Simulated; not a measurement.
# Ir4Th2, PBEsol: a self-consistent calculation at fixed positions

Program: an electronic-structure code (development build), plane waves with its own PAW datasets. The cell is strained, with displaced atoms. It was generated, and needn't be a real material.

## Input

Lengths are in Å, energies in eV and positions fractional. Keys for the starting density, mixing and convergence are left out.

```yaml
crystal:
  lattice:
    - [-0.030305, 3.770228, 3.922793]
    - [3.784991, 0.030144, 3.862344]
    - [3.87611, 3.800898, -0.060975]
  atoms:
    - { symbol: Ir, position: [0.638604, 0.622297, 0.619432] }
    - { symbol: Ir, position: [0.144167, 0.629697, 0.616896] }
    - { symbol: Ir, position: [0.636211, 0.60236, 0.130906] }
    - { symbol: Ir, position: [0.627965, 0.122731, 0.640766] }
    - { symbol: Th, position: [0.996558, 0.003306, 0.015808] }
    - { symbol: Th, position: [0.238741, 0.25502, 0.271402] }
kpoints:
  mp_grid: { grid: [4, 4, 4], shift: [0.0, 0.0, 0.5] }
magnetization:
  spin_polarized: false
scf:
  occupations: { method: gaussian, width: 0.0745 }
hamiltonian:
  pseudopotentials: { kind: paw }
  xc: pbesol
basis:
  ecutwfc: 420
```

## Result

- Free energy: -73312.9657 eV per cell, -12218.8276 eV per atom (its zero depends on the PAW datasets)
- Energy extrapolated to zero smearing: -73312.9556 eV per cell
- Valence electrons: 92
- k-points at the start of the run: 32
- Spin: not polarised

Electrons near each atom are the smooth valence density's integral over a sphere (radii in Å: Ir 1.40, Th 1.40). The spheres may overlap, only waves up to 11 Å⁻¹ are summed, and the values aren't ionic charges.

| Atom | Electrons |
|---|---|
| Ir 1 | 16.13 |
| Ir 2 | 16.12 |
| Ir 3 | 16.10 |
| Ir 4 | 16.13 |
| Th 5 | 8.69 |
| Th 6 | 8.69 |

Long-wave Fourier components of the smooth valence density, as its integral over the cell times exp(-iG·r), in electrons:

| h k l | d, Å | Re | Im |
|---|---|---|---|
| 0 0 1 | 4.509 | -12.9 | 10.8 |
| 1 0 0 | 4.460 | -10.7 | 12.4 |
| 1 1 1 | 4.418 | -12.2 | -11.1 |
| 0 1 0 | 4.370 | -12.9 | 10.4 |
| 1 1 0 | 3.922 | 1.95 | -0.30 |
| 0 1 1 | 3.844 | 0.68 | 0.17 |
| 1 0 1 | 3.770 | 0.09 | -0.09 |
| 1 0 -1 | 2.789 | 6.29 | 2.61 |
| 2 1 1 | 2.718 | 6.13 | 1.33 |
| 0 1 -1 | 2.717 | 6.06 | -2.98 |
| 1 1 2 | 2.713 | 5.58 | -3.53 |
| 1 2 1 | 2.703 | 5.60 | 0.64 |
| 1 -1 0 | 2.670 | 5.43 | -1.24 |
| 1 1 -1 | 2.376 | 13.5 | -11.8 |

This state isn't known to be the ground state.
